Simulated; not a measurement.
# P4Nb4Zr4, r2SCAN: a self-consistent calculation at fixed positions

Program: an electronic-structure code (development build), plane waves with its own PAW datasets. The cell is strained, with displaced atoms. It was generated, and needn't be a real material.

## Input

Lengths are in Å, energies in eV and positions fractional. Keys for the starting density, mixing and convergence are left out.

```yaml
crystal:
  lattice:
    - [6.977106, 0.035608, 0.232684]
    - [0.018464, 3.70031, -0.072782]
    - [0.28171, -0.169939, 8.654849]
  atoms:
    - { symbol: P, position: [0.251915, 0.250389, 0.644213] }
    - { symbol: P, position: [0.246115, 0.745318, 0.135627] }
    - { symbol: P, position: [0.761084, 0.266176, 0.854291] }
    - { symbol: P, position: [0.752529, 0.742749, 0.367817] }
    - { symbol: Nb, position: [0.136527, 0.256597, 0.942751] }
    - { symbol: Nb, position: [0.355642, 0.766829, 0.439348] }
    - { symbol: Nb, position: [0.659607, 0.280844, 0.557915] }
    - { symbol: Nb, position: [0.867448, 0.756506, 0.065445] }
    - { symbol: Zr, position: [0.029007, 0.206666, 0.320734] }
    - { symbol: Zr, position: [0.482386, 0.741896, 0.837041] }
    - { symbol: Zr, position: [0.541297, 0.257263, 0.159186] }
    - { symbol: Zr, position: [0.958364, 0.787859, 0.679035] }
kpoints:
  mp_grid: { grid: [3, 5, 2], shift: [0.5, 0.5, 0.5] }
magnetization:
  spin_polarized: false
scf:
  occupations: { method: fermi_dirac, width: 0.0725 }
  lower_state_search: "off"
hamiltonian:
  pseudopotentials: { kind: paw }
  xc: r2scan
basis:
  ecutwfc: 500
```

## Result

- Free energy: -38083.8072 eV per cell, -3173.6506 eV per atom (its zero depends on the PAW datasets)
- Energy extrapolated to zero smearing: -38083.7555 eV per cell
- Valence electrons: 120
- k-points at the start of the run: 15
- Spin: not polarised

Electrons near each atom are the smooth valence density's integral over a sphere (radii in Å: P 1.39, Nb 1.40, Zr 1.40). The spheres may overlap, only waves up to 11 Å⁻¹ are summed, and the values aren't ionic charges.

| Atom | Electrons |
|---|---|
| P 1 | 4.73 |
| P 2 | 4.81 |
| P 3 | 4.88 |
| P 4 | 4.87 |
| Nb 5 | 11.40 |
| Nb 6 | 11.25 |
| Nb 7 | 11.38 |
| Nb 8 | 11.42 |
| Zr 9 | 10.04 |
| Zr 10 | 9.97 |
| Zr 11 | 9.95 |
| Zr 12 | 10.04 |

Long-wave Fourier components of the smooth valence density, as its integral over the cell times exp(-iG·r), in electrons:

| h k l | d, Å | Re | Im |
|---|---|---|---|
| 0 0 1 | 8.636 | 1.93 | -0.24 |
| 1 0 0 | 6.965 | 2.30 | 2.76 |
| 1 0 1 | 5.606 | 5.45 | -1.33 |
| 1 0 -1 | 5.254 | 7.76 | -0.41 |
| 0 0 2 | 4.318 | 7.27 | -0.65 |
| 1 0 2 | 3.784 | 10.9 | -1.63 |
| 0 1 0 | 3.698 | 1.82 | 0.17 |
| 1 0 -2 | 3.566 | -14.4 | 0.11 |
| 2 0 0 | 3.483 | 8.74 | -0.03 |
| 0 1 -1 | 3.450 | 3.63 | 1.06 |
| 0 1 1 | 3.352 | -6.26 | -1.70 |
| 2 0 1 | 3.307 | 5.81 | -2.39 |
| 1 1 0 | 3.283 | 4.58 | -2.36 |
| 1 -1 0 | 3.250 | 3.71 | -0.84 |

This state isn't known to be the ground state.
